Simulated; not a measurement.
# H4O4Pb4Br4, PBE: a self-consistent calculation at fixed positions

Program: an electronic-structure code (development build), plane waves with its own PAW datasets. The cell matches entry 1521754 of the Crystallography Open Database, at 1.003 times its volume per atom.

## Input

Lengths are in Å, energies in eV and positions fractional. Keys for the starting density, mixing and convergence are left out.

```yaml
crystal:
  lattice:
    - [7.396978, 0.0, 0.0]
    - [0.0, 4.091583, 0.0]
    - [0.0, 0.0, 10.029683]
  atoms:
    - { symbol: H, position: [0.2985, 0.25, 0.3863] }
    - { symbol: H, position: [0.2015, 0.75, 0.8863] }
    - { symbol: H, position: [0.7985, 0.25, 0.1137] }
    - { symbol: H, position: [0.7015, 0.75, 0.6137] }
    - { symbol: O, position: [0.379, 0.25, 0.4617] }
    - { symbol: O, position: [0.121, 0.75, 0.9617] }
    - { symbol: O, position: [0.879, 0.25, 0.0383] }
    - { symbol: O, position: [0.621, 0.75, 0.5383] }
    - { symbol: Pb, position: [0.1941, 0.25, 0.0832] }
    - { symbol: Pb, position: [0.3059, 0.75, 0.5832] }
    - { symbol: Pb, position: [0.6941, 0.25, 0.4168] }
    - { symbol: Pb, position: [0.8059, 0.75, 0.9168] }
    - { symbol: Br, position: [0.0536, 0.75, 0.32] }
    - { symbol: Br, position: [0.4464, 0.25, 0.82] }
    - { symbol: Br, position: [0.5536, 0.75, 0.18] }
    - { symbol: Br, position: [0.9464, 0.25, 0.68] }
kpoints:
  mp_grid: { grid: [3, 5, 2], shift: [0.5, 0.0, 0.0] }
magnetization:
  spin_polarized: false
scf:
  occupations: { method: fermi_dirac, width: 0.0363 }
  lower_state_search: "off"
hamiltonian:
  pseudopotentials: { kind: paw }
  xc: pbe
basis:
  ecutwfc: 420
```

## Result

- Free energy: -61098.5386 eV per cell, -3818.6587 eV per atom (its zero depends on the PAW datasets)
- Energy extrapolated to zero smearing: -61098.5386 eV per cell
- Valence electrons: 112
- k-points at the start of the run: 12
- Spin: not polarised

Electrons near each atom are the smooth valence density's integral over a sphere (radii in Å: H 0.66, O 0.95, Pb 1.40, Br 1.40). The spheres may overlap, only waves up to 11 Å⁻¹ are summed, and the values aren't ionic charges.

| Atom | Electrons |
|---|---|
| H 1 | 1.07 |
| H 2 | 1.07 |
| H 3 | 1.07 |
| H 4 | 1.07 |
| O 5 | 5.83 |
| O 6 | 5.83 |
| O 7 | 5.83 |
| O 8 | 5.83 |
| Pb 9 | 11.82 |
| Pb 10 | 11.82 |
| Pb 11 | 11.82 |
| Pb 12 | 11.82 |
| Br 13 | 6.06 |
| Br 14 | 6.06 |
| Br 15 | 6.06 |
| Br 16 | 6.06 |

Long-wave Fourier components of the smooth valence density, as its integral over the cell times exp(-iG·r), in electrons:

| h k l | d, Å | Re | Im |
|---|---|---|---|
| 1 0 1 | 5.953 | 21.1 | 0.00 |
| 1 0 -1 | 5.953 | 21.1 | 0.00 |
| 0 0 2 | 5.015 | 28.1 | 0.00 |
| 1 0 2 | 4.151 | -17.7 | 0.00 |
| 1 0 -2 | 4.151 | 17.7 | 0.00 |
| 0 1 1 | 3.788 | -9.84 | 0.00 |
| 0 1 -1 | 3.788 | 9.84 | 0.00 |
| 2 0 0 | 3.699 | -15.9 | 0.00 |
| 2 0 1 | 3.470 | -13.6 | 0.00 |
| 2 0 -1 | 3.470 | 13.6 | 0.00 |
| 1 1 1 | 3.372 | -14.4 | 0.00 |
| 1 1 -1 | 3.372 | -14.4 | 0.00 |
| 1 -1 1 | 3.372 | 14.4 | 0.00 |
| 1 -1 -1 | 3.372 | 14.4 | 0.00 |

This state isn't known to be the ground state.
